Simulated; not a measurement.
# Br8Au8, PBE: a self-consistent calculation at fixed positions

Program: an electronic-structure code (development build), plane waves with its own PAW datasets. The cell is a slab in vacuum. It was generated, and needn't be a real material.

## Input

Lengths are in Å, energies in eV and positions fractional. Keys for the starting density, mixing and convergence are left out.

```yaml
crystal:
  lattice:
    - [4.17863, 0.0, 0.0]
    - [0.14129, 12.421662, 0.0]
    - [0.0, 0.0, 18.617278]
  atoms:
    - { symbol: Br, position: [0.266838, 0.916512, 0.145845] }
    - { symbol: Br, position: [0.285597, 0.027209, 0.340658] }
    - { symbol: Br, position: [0.255255, 0.365556, 0.03029] }
    - { symbol: Br, position: [0.267004, 0.475069, 0.244115] }
    - { symbol: Br, position: [0.746404, 0.694293, 0.070507] }
    - { symbol: Br, position: [0.790631, 0.810076, 0.286195] }
    - { symbol: Br, position: [0.753137, 0.244546, 0.169555] }
    - { symbol: Br, position: [0.775528, 0.370219, 0.38839] }
    - { symbol: Au, position: [0.01684, 0.040257, 0.048533] }
    - { symbol: Au, position: [0.039503, 0.139289, 0.263279] }
    - { symbol: Au, position: [0.523489, 0.591161, 0.157479] }
    - { symbol: Au, position: [0.546665, 0.696924, 0.367394] }
    - { symbol: Au, position: [0.545335, 0.091555, 0.157562] }
    - { symbol: Au, position: [0.545228, 0.205761, 0.369052] }
    - { symbol: Au, position: [0.998996, 0.530058, 0.056073] }
    - { symbol: Au, position: [0.055769, 0.650466, 0.262688] }
kpoints:
  mp_grid: { grid: [4, 2, 1], shift: [0.5, 0.0, 0.0] }
magnetization:
  spin_polarized: false
scf:
  occupations: { method: fermi_dirac }
  lower_state_search: "off"
hamiltonian:
  pseudopotentials: { kind: paw }
  xc: pbe
basis:
  ecutwfc: 420
```

## Result

- Free energy: -127455.9122 eV per cell, -7965.9945 eV per atom (its zero depends on the PAW datasets)
- Energy extrapolated to zero smearing: -127455.8590 eV per cell
- Valence electrons: 208
- k-points at the start of the run: 4
- Spin: not polarised

Electrons near each atom are the smooth valence density's integral over a sphere (radii in Å: Br 1.40, Au 1.40). The spheres may overlap, only waves up to 11 Å⁻¹ are summed, and the values aren't ionic charges.

| Atom | Electrons |
|---|---|
| Br 1 | 6.09 |
| Br 2 | 6.32 |
| Br 3 | 6.14 |
| Br 4 | 6.23 |
| Br 5 | 6.43 |
| Br 6 | 6.36 |
| Br 7 | 6.56 |
| Br 8 | 6.17 |
| Au 9 | 17.61 |
| Au 10 | 18.00 |
| Au 11 | 18.02 |
| Au 12 | 17.77 |
| Au 13 | 18.14 |
| Au 14 | 17.88 |
| Au 15 | 18.00 |
| Au 16 | 18.01 |

Long-wave Fourier components of the smooth valence density, as its integral over the cell times exp(-iG·r), in electrons:

| h k l | d, Å | Re | Im |
|---|---|---|---|
| 0 0 1 | 18.617 | 37.8 | -148 |
| 0 1 0 | 12.422 | -3.25 | -3.80 |
| 0 1 1 | 10.333 | -3.28 | 0.99 |
| 0 1 -1 | 10.333 | -3.05 | 2.36 |
| 0 0 2 | 9.309 | -33.0 | -17.7 |
| 0 1 2 | 7.449 | -2.52 | -3.58 |
| 0 1 -2 | 7.449 | -9.13 | -6.20 |
| 0 2 0 | 6.211 | 6.78 | -80.3 |
| 0 0 3 | 6.206 | 26.9 | -27.8 |
| 0 2 1 | 5.892 | -17.5 | -7.54 |
| 0 2 -1 | 5.892 | 113 | -19.7 |
| 0 1 3 | 5.551 | -6.00 | 3.45 |
| 0 1 -3 | 5.551 | 2.90 | -3.19 |
| 0 2 2 | 5.166 | 9.39 | -18.0 |

This state isn't known to be the ground state.
